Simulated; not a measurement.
# RhO2Ag2, PBE: a self-consistent calculation at fixed positions

Program: an electronic-structure code (development build), plane waves with its own PAW datasets. The cell is a known structure type with other elements put in, then strained and with its atoms displaced. It was generated, and needn't be a real material.

## Input

Lengths are in Å, energies in eV and positions fractional. Keys for the starting density, mixing and convergence are left out.

```yaml
crystal:
  lattice:
    - [0.118612, 3.008406, -0.094345]
    - [4.532099, 0.179621, -0.161092]
    - [2.500367, 1.749231, -5.013244]
  atoms:
    - { symbol: Rh, position: [0.077232, 0.012259, 0.982833] }
    - { symbol: O, position: [0.35575, 0.870251, 0.251253] }
    - { symbol: O, position: [0.572476, 0.183177, 0.687877] }
    - { symbol: Ag, position: [0.368925, 0.392461, 0.2438] }
    - { symbol: Ag, position: [0.620189, 0.68116, 0.644232] }
kpoints:
  mp_grid: { grid: [6, 5, 4], shift: [0.0, 0.5, 0.5] }
magnetization:
  spin_polarized: false
scf:
  occupations: { method: fermi_dirac }
  lower_state_search: "off"
hamiltonian:
  pseudopotentials: { kind: paw }
  xc: pbe
basis:
  ecutwfc: 420
```

## Result

- Free energy: -22713.2015 eV per cell, -4542.6403 eV per atom (its zero depends on the PAW datasets)
- Energy extrapolated to zero smearing: -22713.1281 eV per cell
- Valence electrons: 67
- k-points at the start of the run: 60
- Spin: not polarised

Electrons near each atom are the smooth valence density's integral over a sphere (radii in Å: Rh 1.40, O 0.95, Ag 1.40). The spheres may overlap, only waves up to 11 Å⁻¹ are summed, and the values aren't ionic charges.

| Atom | Electrons |
|---|---|
| Rh 1 | 17.05 |
| O 2 | 5.69 |
| O 3 | 5.74 |
| Ag 4 | 18.04 |
| Ag 5 | 18.03 |

Long-wave Fourier components of the smooth valence density, as its integral over the cell times exp(-iG·r), in electrons:

| h k l | d, Å | Re | Im |
|---|---|---|---|
| 0 0 1 | 4.870 | 2.63 | -2.29 |
| 0 1 1 | 4.205 | 3.39 | -1.46 |
| 0 1 0 | 3.994 | 0.35 | 2.29 |
| 1 0 1 | 2.913 | -4.48 | -9.75 |
| 1 0 0 | 2.818 | -14.4 | -6.78 |
| 0 1 2 | 2.724 | 23.0 | 10.1 |
| 1 1 1 | 2.589 | 22.5 | -2.64 |
| 0 1 -1 | 2.555 | 19.6 | -10.6 |
| 0 0 2 | 2.435 | -10.8 | -11.8 |
| 1 -1 0 | 2.414 | 21.4 | -0.68 |
| 1 1 2 | 2.376 | 1.31 | -6.74 |
| 1 0 2 | 2.270 | 27.7 | 14.7 |
| 0 2 1 | 2.257 | 33.9 | -3.50 |
| 1 1 0 | 2.205 | 4.85 | -3.63 |

This state isn't known to be the ground state.
